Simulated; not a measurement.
# Ni2Ga4Nd2, r2SCAN +U: a self-consistent calculation at fixed positions

Program: an electronic-structure code (development build), plane waves with its own PAW datasets. The cell matches entry 1523732 of the Crystallography Open Database, at 0.998 times its volume per atom.

## Input

Lengths are in Å, energies in eV and positions fractional. Keys for the starting density, mixing and convergence are left out.

```yaml
crystal:
  lattice:
    - [2.09439036, 8.77525578, 0.0]
    - [2.09439036, -8.77525578, 0.0]
    - [0.0, 0.0, -4.12982603]
  atoms:
    - { symbol: Ni, position: [0.416, 0.584, 0.5], spin: 2.0 }
    - { symbol: Ni, position: [0.584, 0.416, 0.5], spin: -2.0 }
    - { symbol: Ga, position: [0.0, 0.0, 0.5] }
    - { symbol: Nd, position: [0.136, 0.864, 0.0], spin: 3.0 }
    - { symbol: Nd, position: [0.864, 0.136, 0.0], spin: -3.0 }
    - { symbol: Ga, position: [0.288, 0.712, 0.5] }
    - { symbol: Ga, position: [0.712, 0.288, 0.5] }
    - { symbol: Ga, position: [0.5, 0.5, 0.0] }
kpoints:
  mp_grid: { grid: [5, 5, 4], shift: [0.0, 0.0, 0.0] }
magnetization:
  spin_polarized: true
scf:
  occupations: { method: fermi_dirac }
hamiltonian:
  pseudopotentials: { kind: paw }
  xc: r2scan
  hubbard:
    projectors: all-electron-ortho-atomic
    sites:
      - { species: Nd, l: f, u_eff: 2.38 }
      - { species: Ni, l: d, u_eff: 5.15 }
basis:
  ecutwfc: 500
```

## Result

- Free energy: -41542.1822 eV per cell, -5192.7728 eV per atom (its zero depends on the PAW datasets)
- Energy extrapolated to zero smearing: -41542.1182 eV per cell
- Valence electrons: 116
- k-points at the start of the run: 51 (the crystal's symmetry wasn't imposed)
- Spin: collinear
- Total spin moment of the cell: about 0.0 μB

Electrons near each atom are the smooth valence density's integral over a sphere (radii in Å: Ni 1.38, Ga 1.40, Nd 1.40). The spheres may overlap, only waves up to 11 Å⁻¹ are summed, and the values aren't ionic charges. The spin moments are the program's own, from other spheres that don't overlap.

| Atom | Electrons | Spin moment, μB |
|---|---|---|
| Ni 1 | 17.81 | 0.93 |
| Ni 2 | 17.81 | -0.93 |
| Ga 3 | 12.29 | 0.00 |
| Nd 4 | 11.51 | 3.09 |
| Nd 5 | 11.51 | -3.09 |
| Ga 6 | 12.36 | 0.00 |
| Ga 7 | 12.36 | 0.00 |
| Ga 8 | 12.28 | 0.00 |

Long-wave Fourier components of the smooth valence density, as its integral over the cell times exp(-iG·r), in electrons:

| h k l | d, Å | Re | Im |
|---|---|---|---|
| 1 -1 0 | 8.775 | 16.4 | 0.00 |
| 2 -2 0 | 4.388 | -0.28 | 0.00 |
| 0 0 1 | 4.130 | -34.0 | 0.00 |
| 0 1 0 | 4.074 | -19.9 | 0.00 |
| 1 0 0 | 4.074 | -19.9 | 0.00 |
| 1 -1 1 | 3.737 | 1.11 | 0.00 |
| 1 -1 -1 | 3.737 | 1.11 | 0.00 |
| 1 -2 0 | 3.406 | 0.69 | 0.00 |
| 2 -1 0 | 3.406 | 0.69 | 0.00 |
| 2 -2 1 | 3.007 | -8.94 | 0.00 |
| 2 -2 -1 | 3.007 | -8.94 | 0.00 |
| 3 -3 0 | 2.925 | -6.50 | 0.00 |
| 0 1 1 | 2.900 | 17.6 | 0.00 |
| 0 1 -1 | 2.900 | 17.6 | 0.00 |

This state isn't known to be the ground state. An open f shell has many self-consistent states, and a run often ends in a higher one.
